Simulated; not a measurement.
# CrB2, r2SCANh: a self-consistent calculation at fixed positions

Program: an electronic-structure code (development build), plane waves with its own PAW datasets. The cell is a known structure type with other elements put in, at an estimated volume. It was generated, and needn't be a real material.

## Input

Lengths are in Å, energies in eV and positions fractional. Keys for the starting density, mixing and convergence are left out.

```yaml
crystal:
  lattice:
    - [0.01027218, -1.33955405, 2.17315557]
    - [0.73274021, -1.12142915, -2.17315557]
    - [3.71435119, 1.12142915, 2.17315557]
  atoms:
    - { symbol: Cr, position: [0.0, 0.0, 0.0], spin: 3.0 }
    - { symbol: B, position: [0.75, 0.25, 0.75] }
    - { symbol: B, position: [0.25, 0.75, 0.25] }
kpoints:
  mp_grid: { grid: [5, 5, 3], shift: [0, 0, 0] }
magnetization:
  spin_polarized: true
scf:
  occupations: { method: fermi_dirac }
hamiltonian:
  pseudopotentials: { kind: paw }
  xc: r2scanh
basis:
  ecutwfc: 500
```

## Result

The hybrid ran on the mesh above. Its free energy and density were then corrected to a 8×8×4 mesh, by adding the change that an r2SCAN run showed between the two meshes.

- Free energy: -3688.9200 eV per cell, -1229.6400 eV per atom (its zero depends on the PAW datasets)
- Valence electrons: 20
- k-points at the start of the run: 24
- Spin: collinear
- Total spin moment of the cell: about 0.5 μB

Electrons near each atom are the smooth valence density's integral over a sphere (radii in Å: Cr 1.40, B 1.15). The spheres may overlap, only waves up to 11 Å⁻¹ are summed, and the values aren't ionic charges. The spin moments are the program's own, from other spheres that don't overlap.

| Atom | Electrons | Spin moment, μB |
|---|---|---|
| Cr 1 | 16.14 | 0.33 |
| B 2 | 3.47 | 0.00 |
| B 3 | 3.47 | 0.00 |

Long-wave Fourier components of the smooth valence density, as its integral over the cell times exp(-iG·r), in electrons:

| h k l | d, Å | Re | Im |
|---|---|---|---|
| 0 0 1 | 4.194 | 11.4 | 0.00 |
| 0 1 0 | 2.187 | 7.27 | 0.00 |
| 1 0 0 | 2.187 | 7.27 | 0.00 |
| 1 -1 1 | 2.173 | 7.22 | 0.00 |
| 0 0 2 | 2.097 | 5.66 | 0.00 |
| 0 1 -1 | 2.095 | 5.88 | 0.00 |
| 1 0 1 | 2.095 | 5.88 | 0.00 |
| 1 -1 0 | 2.080 | 5.86 | 0.00 |
| 0 1 1 | 1.814 | 6.44 | 0.00 |
| 1 0 -1 | 1.814 | 6.44 | 0.00 |
| 1 -1 2 | 1.807 | 6.39 | 0.00 |
| 1 0 2 | 1.666 | 4.91 | 0.00 |
| 0 1 -2 | 1.666 | 4.91 | 0.00 |
| 1 -1 -1 | 1.657 | 4.88 | 0.00 |

This state isn't known to be the ground state.
